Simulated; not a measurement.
# Br5ClPr2, PBE: a self-consistent calculation at fixed positions

Program: an electronic-structure code (development build), plane waves with its own PAW datasets. The cell is a crystal's, with a point defect. It was generated, and needn't be a real material.

## Input

Lengths are in Å, energies in eV and positions fractional. Keys for the starting density, mixing and convergence are left out.

```yaml
crystal:
  lattice:
    - [3.917344, 6.847966, 0.00058]
    - [-3.97465, 6.881051, -0.013343]
    - [0.007759, -0.004106, 4.399794]
  atoms:
    - { symbol: Br, position: [0.330869, 0.06533, 0.264033] }
    - { symbol: Br, position: [0.94109, 0.39413, 0.77383] }
    - { symbol: Br, position: [0.592538, 0.36667, 0.240161] }
    - { symbol: Br, position: [0.694555, 0.964884, 0.743353] }
    - { symbol: Br, position: [0.057006, 0.656677, 0.284762] }
    - { symbol: Cl, position: [0.37808, 0.699002, 0.698627] }
    - { symbol: Pr, position: [0.65663, 0.631909, 0.326626] }
    - { symbol: Pr, position: [0.320136, 0.368444, 0.873968] }
kpoints:
  mp_grid: { grid: [3, 3, 4], shift: [0.5, 0.5, 0.0] }
magnetization:
  spin_polarized: false
scf:
  occupations: { method: fermi_dirac }
  lower_state_search: "off"
hamiltonian:
  pseudopotentials: { kind: paw }
  xc: pbe
basis:
  ecutwfc: 420
```

## Result

- Free energy: -28876.1539 eV per cell, -3609.5192 eV per atom (its zero depends on the PAW datasets)
- Energy extrapolated to zero smearing: -28875.6297 eV per cell
- Valence electrons: 68
- k-points at the start of the run: 19
- Spin: not polarised

Electrons near each atom are the smooth valence density's integral over a sphere (radii in Å: Br 1.40, Cl 1.28, Pr 1.40). The spheres may overlap, only waves up to 11 Å⁻¹ are summed, and the values aren't ionic charges.

| Atom | Electrons |
|---|---|
| Br 1 | 6.10 |
| Br 2 | 6.15 |
| Br 3 | 6.36 |
| Br 4 | 6.06 |
| Br 5 | 6.10 |
| Cl 6 | 6.27 |
| Pr 7 | 10.51 |
| Pr 8 | 10.38 |

Long-wave Fourier components of the smooth valence density, as its integral over the cell times exp(-iG·r), in electrons:

| h k l | d, Å | Re | Im |
|---|---|---|---|
| 0 1 0 | 6.867 | -16.8 | 1.72 |
| 1 1 0 | 6.864 | -7.67 | 0.28 |
| 1 0 0 | 6.817 | -13.5 | -1.31 |
| 0 0 1 | 4.400 | -0.23 | -1.17 |
| 1 2 0 | 3.973 | 2.00 | 5.11 |
| 1 -1 0 | 3.946 | 4.98 | -0.01 |
| 2 1 0 | 3.945 | 2.90 | 3.04 |
| 0 1 -1 | 3.711 | -5.95 | -10.3 |
| 1 1 -1 | 3.707 | 4.63 | 8.02 |
| 1 1 1 | 3.701 | -8.38 | 6.89 |
| 1 0 1 | 3.700 | 5.50 | -3.44 |
| 0 1 1 | 3.698 | 3.27 | -7.17 |
| 1 0 -1 | 3.693 | -4.49 | -7.72 |
| 0 2 0 | 3.433 | 0.73 | 0.00 |

This state isn't known to be the ground state.
